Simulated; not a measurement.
# Li2Ti4S8, a composed functional: a self-consistent calculation at fixed positions

Program: an electronic-structure code (development build), plane waves with its own PAW datasets. The cell is a known structure type with other elements put in, then strained and with its atoms displaced. It was generated, and needn't be a real material.

## Input

Lengths are in Å, energies in eV and positions fractional. Keys for the starting density, mixing and convergence are left out.

```yaml
crystal:
  lattice:
    - [0.024148, 5.007, 5.015812]
    - [4.952676, 0.021748, 5.018213]
    - [5.044099, 5.100823, -0.069675]
  atoms:
    - { symbol: Li, position: [0.994053, 0.008641, 0.001549] }
    - { symbol: Li, position: [0.24609, 0.243834, 0.258339] }
    - { symbol: Ti, position: [0.668177, 0.59968, 0.629807] }
    - { symbol: Ti, position: [0.137077, 0.60912, 0.633527] }
    - { symbol: Ti, position: [0.623029, 0.633108, 0.147058] }
    - { symbol: Ti, position: [0.60718, 0.136689, 0.651022] }
    - { symbol: S, position: [0.379512, 0.394926, 0.386515] }
    - { symbol: S, position: [0.429451, 0.871901, 0.875201] }
    - { symbol: S, position: [0.402938, 0.391951, 0.823553] }
    - { symbol: S, position: [0.883597, 0.431401, 0.841949] }
    - { symbol: S, position: [0.799131, 0.406856, 0.397405] }
    - { symbol: S, position: [0.843629, 0.852099, 0.869507] }
    - { symbol: S, position: [0.375276, 0.830907, 0.400066] }
    - { symbol: S, position: [0.86852, 0.843998, 0.437049] }
kpoints:
  mp_grid: { grid: [3, 3, 3], shift: [0.5, 0.0, 0.5] }
magnetization:
  spin_polarized: false
scf:
  occupations: { method: gaussian, width: 0.2171 }
  lower_state_search: "off"
hamiltonian:
  pseudopotentials: { kind: paw }
  xc:
    exchange: { pbe: { weight: 1.0, kappa: 0.607, mu: 0.2168 } }
    correlation: pbe
basis:
  ecutwfc: 420
```

## Result

- Free energy: -17605.9772 eV per cell, -1257.5698 eV per atom (its zero depends on the PAW datasets)
- Energy extrapolated to zero smearing: -17605.8794 eV per cell
- Valence electrons: 102
- k-points at the start of the run: 14
- Spin: not polarised

Electrons near each atom are the smooth valence density's integral over a sphere (radii in Å: Li 1.40, Ti 1.40, S 1.32). The spheres may overlap, only waves up to 11 Å⁻¹ are summed, and the values aren't ionic charges.

| Atom | Electrons |
|---|---|
| Li 1 | 2.67 |
| Li 2 | 2.76 |
| Ti 3 | 11.45 |
| Ti 4 | 11.56 |
| Ti 5 | 11.49 |
| Ti 6 | 11.49 |
| S 7 | 5.50 |
| S 8 | 5.52 |
| S 9 | 5.66 |
| S 10 | 5.67 |
| S 11 | 5.72 |
| S 12 | 5.60 |
| S 13 | 5.53 |
| S 14 | 5.53 |

Long-wave Fourier components of the smooth valence density, as its integral over the cell times exp(-iG·r), in electrons:

| h k l | d, Å | Re | Im |
|---|---|---|---|
| 0 0 1 | 5.903 | -15.8 | 17.3 |
| 1 1 1 | 5.795 | -18.6 | -15.8 |
| 0 1 0 | 5.761 | -18.4 | 14.6 |
| 1 0 0 | 5.758 | -15.3 | 16.0 |
| 1 1 0 | 5.051 | -3.48 | 0.24 |
| 1 0 1 | 5.042 | -2.40 | 1.02 |
| 0 1 1 | 4.985 | 7.33 | -0.60 |
| 0 1 -1 | 3.594 | 5.50 | 1.43 |
| 1 1 2 | 3.586 | 5.13 | -0.22 |
| 1 0 -1 | 3.572 | 4.85 | -0.82 |
| 2 1 1 | 3.543 | 6.38 | 0.68 |
| 1 2 1 | 3.525 | 5.09 | -1.19 |
| 1 -1 0 | 3.505 | 4.60 | -4.09 |
| 1 0 2 | 3.073 | 14.5 | 7.29 |

This state isn't known to be the ground state.
